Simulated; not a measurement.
# HSnGaCa, PBEsol: a self-consistent calculation at fixed positions

Program: an electronic-structure code (development build), plane waves with its own PAW datasets. The cell is a known structure type with other elements put in, at an estimated volume, with no exact symmetry. It was generated, and needn't be a real material.

## Input

Lengths are in Å, energies in eV and positions fractional. Keys for the starting density, mixing and convergence are left out.

```yaml
crystal:
  lattice:
    - [2.16838039, 3.80559431, -0.019808]
    - [-2.2174332, 3.83391485, -0.13550298]
    - [0.13106873, -0.10158426, 5.25574256]
  atoms:
    - { symbol: H, position: [0.665385, 0.669359, 0.974613] }
    - { symbol: Sn, position: [0.332121, 0.328533, 0.452158] }
    - { symbol: Ga, position: [0.664295, 0.654623, 0.612092] }
    - { symbol: Ca, position: [0.001523, 0.996821, 0.994146] }
kpoints:
  mp_grid: { grid: [5, 5, 4], shift: [0.0, 0.0, 0.0] }
magnetization:
  spin_polarized: false
scf:
  occupations: { method: fermi_dirac, width: 0.072 }
  lower_state_search: "off"
hamiltonian:
  pseudopotentials: { kind: paw }
  xc: pbesol
basis:
  ecutwfc: 420
```

## Result

- Free energy: -11503.7717 eV per cell, -2875.9429 eV per atom (its zero depends on the PAW datasets)
- Energy extrapolated to zero smearing: -11503.7682 eV per cell
- Valence electrons: 38
- k-points at the start of the run: 51
- Spin: not polarised

Electrons near each atom are the smooth valence density's integral over a sphere (radii in Å: H 0.66, Sn 1.40, Ga 1.40, Ca 1.40). The spheres may overlap, only waves up to 11 Å⁻¹ are summed, and the values aren't ionic charges.

| Atom | Electrons |
|---|---|
| H 1 | 0.60 |
| Sn 2 | 12.36 |
| Ga 3 | 12.12 |
| Ca 4 | 8.36 |

Long-wave Fourier components of the smooth valence density, as its integral over the cell times exp(-iG·r), in electrons:

| h k l | d, Å | Re | Im |
|---|---|---|---|
| 0 0 1 | 5.247 | -10.9 | 4.36 |
| 0 1 0 | 3.819 | -4.20 | 0.61 |
| 1 1 0 | 3.817 | -3.35 | -1.58 |
| 1 0 0 | 3.781 | -3.91 | 0.86 |
| 0 1 -1 | 3.186 | 20.8 | 4.10 |
| 1 1 -1 | 3.146 | 4.99 | 0.02 |
| 1 0 1 | 3.104 | 5.51 | -0.18 |
| 1 0 -1 | 3.033 | 20.0 | 3.05 |
| 1 1 1 | 3.031 | 19.8 | -1.87 |
| 0 1 1 | 2.998 | 5.68 | -0.15 |
| 0 0 2 | 2.624 | 12.8 | -3.72 |
| 0 1 -2 | 2.230 | -8.00 | -5.59 |
| 1 2 0 | 2.212 | 17.8 | 1.75 |
| 1 1 -2 | 2.203 | 10.1 | 1.08 |

This state isn't known to be the ground state.
